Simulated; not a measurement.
# Sb3CuHf2, r2SCAN: a self-consistent calculation at fixed positions

Program: an electronic-structure code (development build), plane waves with its own PAW datasets. The cell is strained, with displaced atoms. It was generated, and needn't be a real material.

## Input

Lengths are in Å, energies in eV and positions fractional. Keys for the starting density, mixing and convergence are left out.

```yaml
crystal:
  lattice:
    - [4.011766, 0.048811, 0.029789]
    - [0.048811, 3.898697, -0.020851]
    - [0.065286, -0.045698, 8.475673]
  atoms:
    - { symbol: Sb, position: [0.396823, 0.604857, 0.978923] }
    - { symbol: Cu, position: [0.984642, 0.003314, 0.994954] }
    - { symbol: Hf, position: [0.956712, 0.498617, 0.721792] }
    - { symbol: Hf, position: [0.515526, 0.054299, 0.234241] }
    - { symbol: Sb, position: [0.037671, 0.548395, 0.367926] }
    - { symbol: Sb, position: [0.387175, 0.0283, 0.61744] }
kpoints:
  mp_grid: { grid: [5, 5, 2], shift: [0.0, 0.5, 0.0] }
magnetization:
  spin_polarized: false
scf:
  occupations: { method: fermi_dirac, width: 0.0611 }
  lower_state_search: "off"
hamiltonian:
  pseudopotentials: { kind: paw }
  xc: r2scan
basis:
  ecutwfc: 500
```

## Result

- Free energy: -57595.5782 eV per cell, -9599.2630 eV per atom (its zero depends on the PAW datasets)
- Energy extrapolated to zero smearing: -57595.5586 eV per cell
- Valence electrons: 116
- k-points at the start of the run: 26
- Spin: not polarised

Electrons near each atom are the smooth valence density's integral over a sphere (radii in Å: Sb 1.40, Cu 1.40, Hf 1.40). The spheres may overlap, only waves up to 11 Å⁻¹ are summed, and the values aren't ionic charges.

| Atom | Electrons |
|---|---|
| Sb 1 | 13.40 |
| Cu 2 | 18.76 |
| Hf 3 | 23.98 |
| Hf 4 | 23.86 |
| Sb 5 | 13.23 |
| Sb 6 | 13.31 |

Long-wave Fourier components of the smooth valence density, as its integral over the cell times exp(-iG·r), in electrons:

| h k l | d, Å | Re | Im |
|---|---|---|---|
| 0 0 1 | 8.475 | 10.5 | 1.23 |
| 0 0 2 | 4.237 | -12.5 | -7.36 |
| 1 0 0 | 4.011 | 9.15 | -7.29 |
| 0 1 0 | 3.898 | 6.73 | 0.68 |
| 1 0 1 | 3.647 | 1.60 | 25.6 |
| 1 0 -1 | 3.604 | 1.11 | -23.1 |
| 0 1 -1 | 3.556 | 15.6 | 28.1 |
| 0 1 1 | 3.526 | 8.44 | -19.0 |
| 1 0 2 | 2.935 | 7.00 | 1.86 |
| 1 0 -2 | 2.891 | 7.86 | -21.4 |
| 0 1 -2 | 2.885 | 16.1 | 24.9 |
| 0 1 2 | 2.853 | 2.92 | -4.62 |
| 1 1 0 | 2.830 | -23.0 | 3.53 |
| 0 0 3 | 2.825 | 37.3 | 7.83 |

This state isn't known to be the ground state.
